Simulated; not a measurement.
# Zr2S2, PBE: a self-consistent calculation at fixed positions

Program: an electronic-structure code (development build), plane waves with its own PAW datasets. The cell is disordered. It was generated, and needn't be a real material.

## Input

Lengths are in Å, energies in eV and positions fractional. Keys for the starting density, mixing and convergence are left out.

```yaml
crystal:
  lattice:
    - [4.936848, 0.704375, -0.483451]
    - [0.095571, 3.698573, -0.424483]
    - [-1.024151, 0.397944, 4.419079]
  atoms:
    - { symbol: Zr, position: [0.362917, 0.180582, 0.017613] }
    - { symbol: Zr, position: [0.887293, 0.553194, 0.273195] }
    - { symbol: S, position: [0.359828, 0.825651, 0.507965] }
    - { symbol: S, position: [0.630358, 0.269353, 0.614776] }
kpoints:
  mp_grid: { grid: [4, 5, 4], shift: [0.5, 0.0, 0.0] }
magnetization:
  spin_polarized: false
scf:
  occupations: { method: fermi_dirac, width: 0.1385 }
  lower_state_search: "off"
hamiltonian:
  pseudopotentials: { kind: paw }
  xc: pbe
basis:
  ecutwfc: 420
```

## Result

- Free energy: -10171.8996 eV per cell, -2542.9749 eV per atom (its zero depends on the PAW datasets)
- Energy extrapolated to zero smearing: -10171.7803 eV per cell
- Valence electrons: 36
- k-points at the start of the run: 40
- Spin: not polarised

Electrons near each atom are the smooth valence density's integral over a sphere (radii in Å: Zr 1.40, S 1.32). The spheres may overlap, only waves up to 11 Å⁻¹ are summed, and the values aren't ionic charges.

| Atom | Electrons |
|---|---|
| Zr 1 | 10.13 |
| Zr 2 | 9.99 |
| S 3 | 5.61 |
| S 4 | 5.58 |

Long-wave Fourier components of the smooth valence density, as its integral over the cell times exp(-iG·r), in electrons:

| h k l | d, Å | Re | Im |
|---|---|---|---|
| 1 0 0 | 4.701 | -4.70 | -1.12 |
| 0 0 1 | 4.338 | 0.04 | -6.28 |
| 1 0 -1 | 3.815 | -4.22 | 1.24 |
| 0 1 0 | 3.665 | -2.57 | -4.58 |
| 1 1 0 | 3.172 | -8.48 | -1.54 |
| 0 1 1 | 2.835 | 4.89 | -0.79 |
| 1 1 -1 | 2.817 | -4.22 | -4.03 |
| 1 0 1 | 2.794 | 0.37 | -8.79 |
| 0 1 -1 | 2.765 | -0.30 | -10.0 |
| 1 -1 0 | 2.672 | -3.89 | -10.2 |
| 1 -1 -1 | 2.497 | 8.32 | -4.13 |
| 2 0 -1 | 2.392 | -5.79 | 3.85 |
| 1 1 1 | 2.364 | -7.02 | 7.36 |
| 2 0 0 | 2.350 | -0.37 | 8.17 |

This state isn't known to be the ground state.
